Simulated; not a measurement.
# Ba2Si2, r2SCAN: a self-consistent calculation at fixed positions

Program: an electronic-structure code (development build), plane waves with its own PAW datasets. The cell matches entry 2311051 of the Crystallography Open Database, at 1.006 times its volume per atom.

## Input

Lengths are in Å, energies in eV and positions fractional. Keys for the starting density, mixing and convergence are left out.

```yaml
crystal:
  lattice:
    - [2.51917773, 5.97678424, 0.0]
    - [2.51917773, -5.97678424, 0.0]
    - [0.0, 0.0, -4.13950804]
  atoms:
    - { symbol: Ba, position: [0.14, 0.86, 0.75] }
    - { symbol: Ba, position: [0.86, 0.14, 0.25] }
    - { symbol: Si, position: [0.438, 0.562, 0.75] }
    - { symbol: Si, position: [0.562, 0.438, 0.25] }
kpoints:
  mp_grid: { grid: [4, 4, 4], shift: [0.0, 0.0, 0.0] }
magnetization:
  spin_polarized: false
scf:
  occupations: { method: fermi_dirac }
  lower_state_search: "off"
hamiltonian:
  pseudopotentials: { kind: paw }
  xc: r2scan
basis:
  ecutwfc: 500
```

## Result

- Free energy: -13209.1335 eV per cell, -3302.2834 eV per atom (its zero depends on the PAW datasets)
- Energy extrapolated to zero smearing: -13209.1210 eV per cell
- Valence electrons: 28
- k-points at the start of the run: 21
- Spin: not polarised

Electrons near each atom are the smooth valence density's integral over a sphere (radii in Å: Ba 1.40, Si 1.40). The spheres may overlap, only waves up to 11 Å⁻¹ are summed, and the values aren't ionic charges.

| Atom | Electrons |
|---|---|
| Ba 1 | 7.40 |
| Ba 2 | 7.40 |
| Si 3 | 3.22 |
| Si 4 | 3.22 |

Long-wave Fourier components of the smooth valence density, as its integral over the cell times exp(-iG·r), in electrons:

| h k l | d, Å | Re | Im |
|---|---|---|---|
| 1 -1 0 | 5.977 | 1.69 | 0.00 |
| 0 1 0 | 4.643 | 3.21 | 0.00 |
| 1 0 0 | 4.643 | 3.21 | 0.00 |
| 1 -1 1 | 3.403 | 5.86 | 0.00 |
| 1 -1 -1 | 3.403 | -5.86 | 0.00 |
| 1 -2 0 | 3.125 | -7.30 | 0.00 |
| 2 -1 0 | 3.125 | -7.30 | 0.00 |
| 0 1 1 | 3.090 | -6.58 | 0.00 |
| 0 1 -1 | 3.090 | 6.58 | 0.00 |
| 1 0 1 | 3.090 | 6.58 | 0.00 |
| 1 0 -1 | 3.090 | -6.58 | 0.00 |
| 2 -2 0 | 2.988 | -6.60 | 0.00 |
| 1 1 0 | 2.519 | 5.25 | 0.00 |
| 1 -2 1 | 2.494 | 2.91 | 0.00 |

This state isn't known to be the ground state.
